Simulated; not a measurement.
# B4Ta3, a composed functional: a self-consistent calculation at fixed positions

Program: an electronic-structure code (development build), plane waves with its own PAW datasets. The cell is a known structure type with other elements put in, then strained and with its atoms displaced. It was generated, and needn't be a real material.

## Input

Lengths are in Å, energies in eV and positions fractional. Keys for the starting density, mixing and convergence are left out.

```yaml
crystal:
  lattice:
    - [0.008759, 0.014805, 3.006469]
    - [3.197056, -0.009098, 0.008972]
    - [1.574853, 6.716916, -1.466588]
  atoms:
    - { symbol: B, position: [0.954512, 0.542337, 0.883028] }
    - { symbol: B, position: [0.066978, 0.428219, 0.108995] }
    - { symbol: Ta, position: [0.186504, 0.794185, 0.373875] }
    - { symbol: Ta, position: [0.85403, 0.223025, 0.6322] }
    - { symbol: B, position: [0.403803, 0.64367, 0.749804] }
    - { symbol: B, position: [0.631007, 0.367176, 0.262098] }
    - { symbol: Ta, position: [0.464077, 0.987521, 6.4e-05] }
kpoints:
  mp_grid: { grid: [6, 6, 3], shift: [0.0, 0.5, 0.0] }
magnetization:
  spin_polarized: false
scf:
  occupations: { method: fermi_dirac }
  lower_state_search: "off"
hamiltonian:
  pseudopotentials: { kind: paw }
  xc: { exchange: r2scan, correlation: pbesol }
basis:
  ecutwfc: 500
```

## Result

- Free energy: -30501.9088 eV per cell, -4357.4155 eV per atom (its zero depends on the PAW datasets)
- Energy extrapolated to zero smearing: -30501.8844 eV per cell
- Valence electrons: 51
- k-points at the start of the run: 54
- Spin: not polarised

Electrons near each atom are the smooth valence density's integral over a sphere (radii in Å: B 1.15, Ta 1.40). The spheres may overlap, only waves up to 11 Å⁻¹ are summed, and the values aren't ionic charges.

| Atom | Electrons |
|---|---|
| B 1 | 4.06 |
| B 2 | 3.93 |
| Ta 3 | 11.85 |
| Ta 4 | 11.91 |
| B 5 | 3.63 |
| B 6 | 3.51 |
| Ta 7 | 12.09 |

Long-wave Fourier components of the smooth valence density, as the integral over the cell of the density times exp(-iG·r), in electrons:

| h k l | d, Å | Re | Im |
|---|---|---|---|
| 0 0 1 | 6.729 | -0.56 | 0.40 |
| 0 0 2 | 3.364 | 3.91 | 0.32 |
| 0 1 0 | 3.114 | 5.15 | 0.18 |
| 0 1 1 | 3.106 | 9.54 | -0.21 |
| 1 0 0 | 2.940 | 0.70 | -2.28 |
| 1 0 -1 | 2.928 | -1.78 | -2.02 |
| 0 1 -1 | 2.611 | -3.30 | 0.73 |
| 0 1 2 | 2.596 | -4.86 | 1.08 |
| 1 0 1 | 2.509 | -12.5 | 0.02 |
| 1 0 -2 | 2.486 | -11.3 | -0.56 |
| 0 0 3 | 2.243 | 10.2 | -0.49 |
| 1 1 0 | 2.196 | 3.63 | -2.98 |
| 1 -1 -1 | 2.184 | 4.00 | -0.79 |
| 1 1 1 | 2.090 | -7.74 | -0.57 |

This state isn't known to be the ground state.
